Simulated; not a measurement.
# F12Tl2Cs5K, a composed functional: a self-consistent calculation at fixed positions

Program: an electronic-structure code (development build), plane waves with its own PAW datasets. The cell is a crystal's, with a point defect. It was generated, and needn't be a real material.

## Input

Lengths are in Å, energies in eV and positions fractional. Keys for the starting density, mixing and convergence are left out.

```yaml
crystal:
  lattice:
    - [-3.324806, 9.626708, 4.613884]
    - [6.620177, 0.033285, -0.091067]
    - [3.391376, 3.290711, -4.739861]
  atoms:
    - { symbol: F, position: [0.997526, 0.287181, 0.996678] }
    - { symbol: F, position: [0.5024, 0.287276, 0.514199] }
    - { symbol: F, position: [0.145722, 0.993943, 0.143884] }
    - { symbol: F, position: [0.643601, 0.999042, 0.636267] }
    - { symbol: F, position: [0.996554, 0.711261, 0.996367] }
    - { symbol: F, position: [0.498879, 0.717725, 0.492938] }
    - { symbol: F, position: [0.350754, 0.003773, 0.344535] }
    - { symbol: F, position: [0.851368, 0.994301, 0.850998] }
    - { symbol: Tl, position: [0.005512, 0.010163, 0.987417] }
    - { symbol: Tl, position: [0.499233, 0.994314, 0.493844] }
    - { symbol: F, position: [0.10269, 0.207514, 0.69314] }
    - { symbol: F, position: [0.604387, 0.206839, 0.195057] }
    - { symbol: F, position: [0.389267, 0.776893, 0.819893] }
    - { symbol: F, position: [0.899786, 0.784698, 0.316445] }
    - { symbol: Cs, position: [0.248045, 0.490364, 0.252643] }
    - { symbol: Cs, position: [0.748574, 0.48585, 0.766239] }
    - { symbol: Cs, position: [0.374383, 0.247454, 0.874219] }
    - { symbol: K, position: [0.875386, 0.263833, 0.363019] }
    - { symbol: Cs, position: [0.137281, 0.754342, 0.613155] }
    - { symbol: Cs, position: [0.627613, 0.75204, 0.125829] }
kpoints:
  mp_grid: { grid: [2, 4, 3], shift: [0.5, 0.5, 0.0] }
magnetization:
  spin_polarized: false
scf:
  occupations: { method: fermi_dirac }
  lower_state_search: "off"
hamiltonian:
  pseudopotentials: { kind: paw }
  xc: { exchange: { rpw86: 0.46, b88: 0.54 }, correlation: lda }
basis:
  ecutwfc: 420
```

## Result

- Free energy: -63491.6335 eV per cell, -3174.5817 eV per atom (its zero depends on the PAW datasets)
- Energy extrapolated to zero smearing: -63491.6335 eV per cell
- Valence electrons: 164
- k-points at the start of the run: 12
- Spin: not polarised

Electrons near each atom are the smooth valence density's integral over a sphere (radii in Å: F 0.96, Tl 1.40, Cs 1.40, K 1.40). The spheres may overlap, only waves up to 11 Å⁻¹ are summed, and the values aren't ionic charges.

| Atom | Electrons |
|---|---|
| F 1 | 6.83 |
| F 2 | 6.79 |
| F 3 | 6.87 |
| F 4 | 6.85 |
| F 5 | 6.82 |
| F 6 | 6.88 |
| F 7 | 6.84 |
| F 8 | 6.82 |
| Tl 9 | 12.84 |
| Tl 10 | 12.77 |
| F 11 | 6.88 |
| F 12 | 6.84 |
| F 13 | 6.78 |
| F 14 | 6.77 |
| Cs 15 | 6.72 |
| Cs 16 | 6.71 |
| Cs 17 | 6.77 |
| K 18 | 7.83 |
| Cs 19 | 6.77 |
| Cs 20 | 6.75 |

Long-wave Fourier components of the smooth valence density, as its integral over the cell times exp(-iG·r), in electrons:

| h k l | d, Å | Re | Im |
|---|---|---|---|
| 1 0 0 | 10.523 | 0.21 | -0.65 |
| 0 1 1 | 5.691 | -0.24 | -0.41 |
| 0 0 1 | 5.642 | -0.01 | -0.78 |
| 1 -1 0 | 5.571 | -1.93 | 0.49 |
| 1 -1 -1 | 5.468 | 36.4 | -3.14 |
| 1 0 1 | 5.356 | 35.4 | 0.06 |
| 0 1 0 | 5.328 | 34.5 | -1.47 |
| 2 0 0 | 5.261 | 33.1 | 0.56 |
| 1 0 -1 | 4.661 | 36.2 | -0.64 |
| 1 1 1 | 4.645 | 18.8 | 0.87 |
| 2 -1 0 | 4.599 | 19.7 | -1.44 |
| 2 -1 -1 | 4.300 | 3.03 | -1.64 |
| 1 1 0 | 4.214 | 1.17 | -2.40 |
| 2 0 1 | 4.212 | 0.33 | 0.26 |

This state isn't known to be the ground state.
